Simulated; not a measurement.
# TmMn6Si6, a composed functional: a self-consistent calculation at fixed positions

Program: an electronic-structure code (development build), plane waves with its own PAW datasets. The cell is a known structure type with other elements put in, at an estimated volume. It was generated, and needn't be a real material.

## Input

Lengths are in Å, energies in eV and positions fractional. Keys for the starting density, mixing and convergence are left out.

```yaml
crystal:
  lattice:
    - [5.170874, 0.0, 0.0]
    - [-2.585437, 4.47811, 0.0]
    - [0.0, 0.0, 8.077022]
  atoms:
    - { symbol: Tm, position: [0.0, 0.0, 0.0] }
    - { symbol: Mn, position: [0.5, 0.0, 0.249] }
    - { symbol: Mn, position: [0.5, 0.5, 0.249] }
    - { symbol: Mn, position: [0.0, 0.5, 0.249] }
    - { symbol: Mn, position: [0.0, 0.5, 0.751] }
    - { symbol: Mn, position: [0.5, 0.5, 0.751] }
    - { symbol: Mn, position: [0.5, 0.0, 0.751] }
    - { symbol: Si, position: [0.3333, 0.6667, 0.5] }
    - { symbol: Si, position: [0.6666, 0.3333, 0.5] }
    - { symbol: Si, position: [0.3333, 0.6667, 0.0] }
    - { symbol: Si, position: [0.6666, 0.3333, 0.0] }
    - { symbol: Si, position: [0.0, 0.0, 0.3487] }
    - { symbol: Si, position: [0.0, 0.0, 0.6513] }
kpoints:
  mp_grid: { grid: [4, 4, 3], shift: [0.0, 0.0, 0.5] }
magnetization:
  spin_polarized: false
scf:
  occupations: { method: fermi_dirac, width: 0.1337 }
  lower_state_search: "off"
hamiltonian:
  pseudopotentials: { kind: paw }
  xc:
    exchange: { pbe: { weight: 1.0, kappa: 0.765, mu: 0.2058 } }
    correlation: { pbe: { weight: 1.0, beta: 0.048 } }
basis:
  ecutwfc: 420
```

## Result

- Free energy: -40105.5615 eV per cell, -3085.0432 eV per atom (its zero depends on the PAW datasets)
- Energy extrapolated to zero smearing: -40104.7921 eV per cell
- Valence electrons: 137
- k-points at the start of the run: 14
- Spin: not polarised

Electrons near each atom are the smooth valence density's integral over a sphere (radii in Å: Tm 1.40, Mn 1.40, Si 1.40). The spheres may overlap, only waves up to 11 Å⁻¹ are summed, and the values aren't ionic charges.

| Atom | Electrons |
|---|---|
| Tm 1 | 21.00 |
| Mn 2 | 14.82 |
| Mn 3 | 14.82 |
| Mn 4 | 14.82 |
| Mn 5 | 14.82 |
| Mn 6 | 14.82 |
| Mn 7 | 14.82 |
| Si 8 | 3.42 |
| Si 9 | 3.42 |
| Si 10 | 3.59 |
| Si 11 | 3.59 |
| Si 12 | 3.33 |
| Si 13 | 3.33 |

Long-wave Fourier components of the smooth valence density, as its integral over the cell times exp(-iG·r), in electrons:

| h k l | d, Å | Re | Im |
|---|---|---|---|
| 0 0 1 | 8.077 | 18.2 | 0.00 |
| 0 1 0 | 4.478 | -6.20 | 0.00 |
| 1 0 0 | 4.478 | -6.21 | 0.00 |
| 1 -1 0 | 4.478 | -6.21 | 0.00 |
| 0 0 2 | 4.038 | -47.9 | 0.00 |
| 0 1 1 | 3.916 | 15.6 | 0.00 |
| 0 1 -1 | 3.916 | 15.6 | 0.00 |
| 1 0 1 | 3.916 | 15.6 | 0.00 |
| 1 0 -1 | 3.916 | 15.6 | 0.00 |
| 1 -1 1 | 3.916 | 15.6 | 0.00 |
| 1 -1 -1 | 3.916 | 15.6 | 0.00 |
| 0 1 2 | 2.999 | 33.8 | 0.00 |
| 0 1 -2 | 2.999 | 33.8 | 0.00 |
| 1 0 2 | 2.999 | 33.8 | 0.00 |

This state isn't known to be the ground state.
